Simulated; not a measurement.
# C4Ni2Ti2, PBE: a self-consistent calculation at fixed positions

Program: an electronic-structure code (development build), plane waves with its own PAW datasets. The cell is a known structure type with other elements put in, then strained and with its atoms displaced. It was generated, and needn't be a real material.

## Input

Lengths are in Å, energies in eV and positions fractional. Keys for the starting density, mixing and convergence are left out.

```yaml
crystal:
  lattice:
    - [3.319244, -0.00779, -0.001581]
    - [1.675134, -6.682885, 0.023903]
    - [0.001552, 0.01217, -3.21852]
  atoms:
    - { symbol: C, position: [0.403254, 0.110873, 0.703443] }
    - { symbol: C, position: [0.524522, 0.922654, 0.333066] }
    - { symbol: C, position: [0.716099, 0.508624, 0.839733] }
    - { symbol: C, position: [0.188939, 0.497229, 0.234719] }
    - { symbol: Ni, position: [0.342973, 0.356177, 0.741493] }
    - { symbol: Ni, position: [0.700781, 0.657089, 0.256377] }
    - { symbol: Ti, position: [0.159521, 0.776403, 0.682884] }
    - { symbol: Ti, position: [0.837396, 0.218946, 0.279029] }
kpoints:
  mp_grid: { grid: [6, 3, 6], shift: [0.0, 0.5, 0.0] }
magnetization:
  spin_polarized: false
scf:
  occupations: { method: fermi_dirac }
  lower_state_search: "off"
hamiltonian:
  pseudopotentials: { kind: paw }
  xc: pbe
basis:
  ecutwfc: 420
```

## Result

- Free energy: -17675.4403 eV per cell, -2209.4300 eV per atom (its zero depends on the PAW datasets)
- Energy extrapolated to zero smearing: -17675.3951 eV per cell
- Valence electrons: 76
- k-points at the start of the run: 56
- Spin: not polarised

Electrons near each atom are the smooth valence density's integral over a sphere (radii in Å: C 1.06, Ni 1.38, Ti 1.40). The spheres may overlap, only waves up to 11 Å⁻¹ are summed, and the values aren't ionic charges.

| Atom | Electrons |
|---|---|
| C 1 | 4.04 |
| C 2 | 3.89 |
| C 3 | 4.20 |
| C 4 | 4.16 |
| Ni 5 | 19.88 |
| Ni 6 | 19.90 |
| Ti 7 | 11.40 |
| Ti 8 | 11.29 |

Long-wave Fourier components of the smooth valence density, as its integral over the cell times exp(-iG·r), in electrons:

| h k l | d, Å | Re | Im |
|---|---|---|---|
| 0 1 0 | 6.679 | -17.1 | 0.40 |
| 0 2 0 | 3.339 | -16.8 | -0.29 |
| 1 1 0 | 3.225 | -4.24 | 1.97 |
| 0 0 1 | 3.219 | -6.34 | -0.71 |
| 1 0 0 | 3.218 | -8.00 | 0.85 |
| 0 1 -1 | 2.908 | -13.5 | -0.64 |
| 0 1 1 | 2.891 | 7.80 | -2.49 |
| 1 2 0 | 2.667 | 20.0 | -5.56 |
| 1 -1 0 | 2.655 | 13.0 | -3.16 |
| 0 2 -1 | 2.326 | 27.1 | -2.17 |
| 0 2 1 | 2.309 | -18.9 | 0.42 |
| 1 1 -1 | 2.279 | 20.2 | -5.11 |
| 1 0 1 | 2.279 | 27.6 | -1.77 |
| 1 1 1 | 2.277 | -22.9 | 2.54 |

This state isn't known to be the ground state.
